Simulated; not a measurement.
# Cs2NaVCl6, PBE: a self-consistent calculation at fixed positions

Program: an electronic-structure code (development build), plane waves with its own PAW datasets. The cell matches entry 4514492 of the Crystallography Open Database, at 1.016 times its volume per atom.

## Input

Lengths are in Å, energies in eV and positions fractional. Keys for the starting density, mixing and convergence are left out.

```yaml
crystal:
  lattice:
    - [0.0, 5.203059, 5.203059]
    - [5.203059, 0.0, 5.203059]
    - [5.203059, 5.203059, 0.0]
  atoms:
    - { symbol: Cs, position: [0.25, 0.25, 0.25] }
    - { symbol: Cs, position: [0.75, 0.75, 0.75] }
    - { symbol: Na, position: [0.5, 0.5, 0.5] }
    - { symbol: V, position: [0.0, 0.0, 0.0] }
    - { symbol: Cl, position: [0.23135, 0.76865, 0.76865] }
    - { symbol: Cl, position: [0.76865, 0.23135, 0.76865] }
    - { symbol: Cl, position: [0.76865, 0.23135, 0.23135] }
    - { symbol: Cl, position: [0.23135, 0.76865, 0.23135] }
    - { symbol: Cl, position: [0.76865, 0.76865, 0.23135] }
    - { symbol: Cl, position: [0.23135, 0.23135, 0.76865] }
kpoints:
  mp_grid: { grid: [3, 3, 3], shift: [0.0, 0.0, 0.0] }
magnetization:
  spin_polarized: false
scf:
  occupations: { method: fermi_dirac }
  lower_state_search: "off"
hamiltonian:
  pseudopotentials: { kind: paw }
  xc: pbe
basis:
  ecutwfc: 420
```

## Result

- Free energy: -22233.7654 eV per cell, -2223.3765 eV per atom (its zero depends on the PAW datasets)
- Energy extrapolated to zero smearing: -22233.5839 eV per cell
- Valence electrons: 82
- k-points at the start of the run: 4
- Spin: not polarised

Electrons near each atom are the smooth valence density's integral over a sphere (radii in Å: Cs 1.40, Na 1.40, V 1.40, Cl 1.28). The spheres may overlap, only waves up to 11 Å⁻¹ are summed, and the values aren't ionic charges.

| Atom | Electrons |
|---|---|
| Cs 1 | 6.69 |
| Cs 2 | 6.69 |
| Na 3 | 8.24 |
| V 4 | 12.05 |
| Cl 5 | 6.24 |
| Cl 6 | 6.24 |
| Cl 7 | 6.24 |
| Cl 8 | 6.24 |
| Cl 9 | 6.24 |
| Cl 10 | 6.24 |

Long-wave Fourier components of the smooth valence density, as its integral over the cell times exp(-iG·r), in electrons:

| h k l | d, Å | Re | Im |
|---|---|---|---|
| 0 1 0 | 6.008 | 7.42 | 0.00 |
| 1 0 0 | 6.008 | 7.42 | 0.00 |
| 1 1 1 | 6.008 | 7.42 | 0.00 |
| 0 0 1 | 6.008 | 7.42 | 0.00 |
| 0 1 1 | 5.203 | 18.2 | 0.00 |
| 1 0 1 | 5.203 | 18.2 | 0.00 |
| 1 1 0 | 5.203 | 18.2 | 0.00 |
| 1 1 2 | 3.679 | 16.3 | 0.00 |
| 1 -1 0 | 3.679 | 16.3 | 0.00 |
| 0 1 -1 | 3.679 | 16.3 | 0.00 |
| 1 0 -1 | 3.679 | 16.3 | 0.00 |
| 1 2 1 | 3.679 | 16.3 | 0.00 |
| 2 1 1 | 3.679 | 16.3 | 0.00 |
| 0 1 2 | 3.138 | 0.88 | 0.00 |

This state isn't known to be the ground state.
